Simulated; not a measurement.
# F7Ni4, PBE: a self-consistent calculation at fixed positions

Program: an electronic-structure code (development build), plane waves with its own PAW datasets. The cell is a crystal's, with a point defect. It was generated, and needn't be a real material.

## Input

Lengths are in Å, energies in eV and positions fractional. Keys for the starting density, mixing and convergence are left out.

```yaml
crystal:
  lattice:
    - [4.657037, -0.035031, 0.026034]
    - [-0.035031, 4.568082, 0.018725]
    - [0.034531, 0.024836, 6.074962]
  atoms:
    - { symbol: F, position: [0.287658, 0.294843, 0.015037] }
    - { symbol: F, position: [0.338742, 0.307663, 0.506957] }
    - { symbol: F, position: [0.204744, 0.781836, 0.756607] }
    - { symbol: F, position: [0.719605, 0.719892, 0.996709] }
    - { symbol: F, position: [0.722087, 0.683191, 0.507025] }
    - { symbol: F, position: [0.811549, 0.193751, 0.248366] }
    - { symbol: F, position: [0.813905, 0.181715, 0.753242] }
    - { symbol: Ni, position: [0.960809, 0.995414, 0.997229] }
    - { symbol: Ni, position: [0.997286, 0.9679, 0.503354] }
    - { symbol: Ni, position: [0.50421, 0.492793, 0.232881] }
    - { symbol: Ni, position: [0.460736, 0.477112, 0.760376] }
kpoints:
  mp_grid: { grid: [4, 4, 3], shift: [0.5, 0.0, 0.0] }
magnetization:
  spin_polarized: false
scf:
  occupations: { method: fermi_dirac }
  lower_state_search: "off"
hamiltonian:
  pseudopotentials: { kind: paw }
  xc: pbe
basis:
  ecutwfc: 420
```

## Result

- Free energy: -29010.7028 eV per cell, -2637.3366 eV per atom (its zero depends on the PAW datasets)
- Energy extrapolated to zero smearing: -29010.4929 eV per cell
- Valence electrons: 121
- k-points at the start of the run: 24
- Spin: not polarised

Electrons near each atom are the smooth valence density's integral over a sphere (radii in Å: F 0.96, Ni 1.38). The spheres may overlap, only waves up to 11 Å⁻¹ are summed, and the values aren't ionic charges.

| Atom | Electrons |
|---|---|
| F 1 | 6.73 |
| F 2 | 6.72 |
| F 3 | 6.72 |
| F 4 | 6.81 |
| F 5 | 6.72 |
| F 6 | 6.71 |
| F 7 | 6.74 |
| Ni 8 | 18.57 |
| Ni 9 | 17.73 |
| Ni 10 | 17.63 |
| Ni 11 | 18.04 |

Long-wave Fourier components of the smooth valence density, as its integral over the cell times exp(-iG·r), in electrons:

| h k l | d, Å | Re | Im |
|---|---|---|---|
| 0 0 1 | 6.074 | 3.25 | 7.38 |
| 1 0 0 | 4.656 | -0.48 | 7.23 |
| 0 1 0 | 4.568 | -1.83 | -4.83 |
| 1 0 1 | 3.716 | 7.75 | 4.95 |
| 1 0 -1 | 3.675 | -10.0 | -0.31 |
| 0 1 1 | 3.665 | -5.58 | -0.19 |
| 0 1 -1 | 3.636 | 4.88 | -4.53 |
| 1 -1 0 | 3.286 | 64.6 | 4.07 |
| 1 1 0 | 3.236 | 52.5 | 14.9 |
| 0 0 2 | 3.037 | 5.69 | -2.45 |
| 1 -1 1 | 2.893 | 2.03 | 4.00 |
| 1 -1 -1 | 2.888 | 2.19 | 11.7 |
| 1 1 1 | 2.873 | -4.90 | 5.24 |
| 1 1 -1 | 2.840 | 5.90 | -4.23 |

This state isn't known to be the ground state.
